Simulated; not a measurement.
# Pt2Cl4, a composed functional: a self-consistent calculation at fixed positions

Program: an electronic-structure code (development build), plane waves with its own PAW datasets. The cell is a known structure type with other elements put in, at an estimated volume. It was generated, and needn't be a real material.

## Input

Lengths are in Å, energies in eV and positions fractional. Keys for the starting density, mixing and convergence are left out.

```yaml
crystal:
  lattice:
    - [3.869512, 0.0, 0.0]
    - [0.0, 3.39217, 0.0]
    - [0.0, 0.0, 11.171819]
  atoms:
    - { symbol: Pt, position: [0.0, 0.5, 0.0] }
    - { symbol: Pt, position: [0.5, 0.0, 0.5] }
    - { symbol: Cl, position: [0.173, 0.0, 0.132] }
    - { symbol: Cl, position: [0.327, 0.5, 0.632] }
    - { symbol: Cl, position: [0.673, 0.5, 0.368] }
    - { symbol: Cl, position: [0.827, 0.0, 0.868] }
kpoints:
  mp_grid: { grid: [5, 5, 2], shift: [0.0, 0.0, 0.5] }
magnetization:
  spin_polarized: false
scf:
  occupations: { method: fermi_dirac }
  lower_state_search: "off"
hamiltonian:
  pseudopotentials: { kind: paw }
  xc:
    exchange: { pbe: { weight: 1.0, kappa: 0.985, mu: 0.2792 } }
    correlation: pbe
basis:
  ecutwfc: 420
```

## Result

- Free energy: -29621.3943 eV per cell, -4936.8990 eV per atom (its zero depends on the PAW datasets)
- Energy extrapolated to zero smearing: -29621.3926 eV per cell
- Valence electrons: 64
- k-points at the start of the run: 9
- Spin: not polarised

Electrons near each atom are the smooth valence density's integral over a sphere (radii in Å: Pt 1.40, Cl 1.28). The spheres may overlap, only waves up to 11 Å⁻¹ are summed, and the values aren't ionic charges.

| Atom | Electrons |
|---|---|
| Pt 1 | 17.00 |
| Pt 2 | 17.00 |
| Cl 3 | 6.28 |
| Cl 4 | 6.28 |
| Cl 5 | 6.28 |
| Cl 6 | 6.28 |

Long-wave Fourier components of the smooth valence density, as its integral over the cell times exp(-iG·r), in electrons:

| h k l | d, Å | Re | Im |
|---|---|---|---|
| 0 0 2 | 5.586 | 28.7 | 0.00 |
| 1 0 1 | 3.656 | 30.4 | 0.00 |
| 1 0 -1 | 3.656 | 30.4 | 0.00 |
| 0 1 1 | 3.246 | -12.8 | 0.00 |
| 0 1 -1 | 3.246 | -12.8 | 0.00 |
| 1 0 2 | 3.181 | -12.8 | 0.00 |
| 1 0 -2 | 3.181 | 12.8 | 0.00 |
| 0 0 4 | 2.793 | 8.03 | 0.00 |
| 1 0 3 | 2.683 | 15.0 | 0.00 |
| 1 0 -3 | 2.683 | 15.0 | 0.00 |
| 1 1 0 | 2.551 | -13.4 | 0.00 |
| 1 -1 0 | 2.551 | -13.4 | 0.00 |
| 0 1 3 | 2.508 | -26.3 | 0.00 |
| 0 1 -3 | 2.508 | -26.3 | 0.00 |

This state isn't known to be the ground state.
